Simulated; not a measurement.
# B2P2, a composed functional: a self-consistent calculation at fixed positions

Program: an electronic-structure code (development build), plane waves with its own PAW datasets. The cell is disordered. It was generated, and needn't be a real material.

## Input

Lengths are in Å, energies in eV and positions fractional. Keys for the starting density, mixing and convergence are left out.

```yaml
crystal:
  lattice:
    - [3.044336, 0.348434, -0.299413]
    - [0.346174, 4.47116, 0.333844]
    - [0.029239, 0.345325, 3.496812]
  atoms:
    - { symbol: B, position: [0.342517, 0.540905, 0.403203] }
    - { symbol: B, position: [0.892436, 0.089574, 0.462566] }
    - { symbol: P, position: [0.966614, 0.394738, 0.904169] }
    - { symbol: P, position: [0.571698, 0.89941, 0.978691] }
kpoints:
  mp_grid: { grid: [6, 4, 5], shift: [0.5, 0.0, 0.0] }
magnetization:
  spin_polarized: false
scf:
  occupations: { method: fermi_dirac }
  lower_state_search: "off"
hamiltonian:
  pseudopotentials: { kind: paw }
  xc: { exchange: { rpbe: 0.78, rpw86: 0.22 }, correlation: pbesol }
basis:
  ecutwfc: 420
```

## Result

- Free energy: -1837.6897 eV per cell, -459.4224 eV per atom (its zero depends on the PAW datasets)
- Energy extrapolated to zero smearing: -1837.6617 eV per cell
- Valence electrons: 16
- k-points at the start of the run: 60
- Spin: not polarised

Electrons near each atom are the smooth valence density's integral over a sphere (radii in Å: B 1.15, P 1.39). The spheres may overlap, only waves up to 11 Å⁻¹ are summed, and the values aren't ionic charges.

| Atom | Electrons |
|---|---|
| B 1 | 2.49 |
| B 2 | 2.53 |
| P 3 | 4.72 |
| P 4 | 4.59 |

Long-wave Fourier components of the smooth valence density, as its integral over the cell times exp(-iG·r), in electrons:

| h k l | d, Å | Re | Im |
|---|---|---|---|
| 0 1 0 | 4.342 | -0.20 | -0.62 |
| 0 0 1 | 3.440 | 1.20 | 0.29 |
| 1 0 0 | 3.009 | 0.43 | 0.85 |
| 0 1 1 | 2.986 | 0.70 | 0.41 |
| 1 1 0 | 2.740 | -0.35 | -0.40 |
| 0 1 -1 | 2.477 | -0.17 | 0.40 |
| 1 0 -1 | 2.402 | 0.10 | 0.06 |
| 1 -1 0 | 2.271 | -0.53 | 2.28 |
| 0 2 0 | 2.171 | 1.09 | 0.25 |
| 1 1 1 | 2.162 | -1.25 | -1.53 |
| 1 0 1 | 2.148 | -0.50 | 0.67 |
| 1 1 -1 | 2.125 | -1.96 | -0.17 |
| 1 -1 -1 | 2.079 | -1.03 | 0.01 |
| 0 2 1 | 2.017 | -0.75 | 0.92 |

This state isn't known to be the ground state.
